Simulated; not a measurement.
# In4Au2Ca2, PBEsol: a self-consistent calculation at fixed positions

Program: an electronic-structure code (development build), plane waves with its own PAW datasets. The cell is strained, with displaced atoms. It was generated, and needn't be a real material.

## Input

Lengths are in Å, energies in eV and positions fractional. Keys for the starting density, mixing and convergence are left out.

```yaml
crystal:
  lattice:
    - [4.51805, -0.008875, 0.023457]
    - [2.269476, -5.232875, 0.107128]
    - [-0.039048, 0.134861, -7.486489]
  atoms:
    - { symbol: In, position: [0.399038, 0.225845, 0.961966] }
    - { symbol: In, position: [0.630053, 0.747703, 0.476901] }
    - { symbol: In, position: [0.604688, 0.710072, 0.040764] }
    - { symbol: In, position: [0.308102, 0.285153, 0.577116] }
    - { symbol: Au, position: [0.754302, 0.47742, 0.768652] }
    - { symbol: Au, position: [0.212312, 0.58173, 0.179625] }
    - { symbol: Ca, position: [0.169046, 0.761903, 0.755317] }
    - { symbol: Ca, position: [0.949341, 0.129588, 0.246558] }
kpoints:
  mp_grid: { grid: [4, 4, 3], shift: [0.0, 0.5, 0.0] }
magnetization:
  spin_polarized: false
scf:
  occupations: { method: fermi_dirac }
  lower_state_search: "off"
hamiltonian:
  pseudopotentials: { kind: paw }
  xc: pbesol
basis:
  ecutwfc: 420
```

## Result

- Free energy: -51704.0767 eV per cell, -6463.0096 eV per atom (its zero depends on the PAW datasets)
- Energy extrapolated to zero smearing: -51704.0423 eV per cell
- Valence electrons: 110
- k-points at the start of the run: 24
- Spin: not polarised

Electrons near each atom are the smooth valence density's integral over a sphere (radii in Å: In 1.40, Au 1.40, Ca 1.40). The spheres may overlap, only waves up to 11 Å⁻¹ are summed, and the values aren't ionic charges.

| Atom | Electrons |
|---|---|
| In 1 | 11.74 |
| In 2 | 11.54 |
| In 3 | 12.02 |
| In 4 | 11.59 |
| Au 5 | 18.25 |
| Au 6 | 18.12 |
| Ca 7 | 8.79 |
| Ca 8 | 8.47 |

Long-wave Fourier components of the smooth valence density, as its integral over the cell times exp(-iG·r), in electrons:

| h k l | d, Å | Re | Im |
|---|---|---|---|
| 0 0 1 | 7.482 | 10.8 | 5.15 |
| 0 1 0 | 5.226 | -27.4 | 7.88 |
| 0 1 -1 | 4.359 | -12.8 | 8.98 |
| 0 1 1 | 4.213 | 0.73 | -5.70 |
| 1 1 0 | 4.153 | -7.09 | -4.17 |
| 1 0 0 | 4.141 | -11.3 | -5.43 |
| 0 0 2 | 3.741 | -5.97 | -12.4 |
| 1 1 -1 | 3.668 | -7.35 | 8.69 |
| 1 0 1 | 3.631 | -13.6 | -9.15 |
| 1 0 -1 | 3.616 | 7.12 | 2.89 |
| 1 1 1 | 3.595 | 18.0 | -0.69 |
| 0 1 -2 | 3.096 | 9.05 | -8.84 |
| 0 1 2 | 2.991 | 14.8 | 7.02 |
| 1 1 -2 | 2.813 | -37.4 | -0.07 |

This state isn't known to be the ground state.
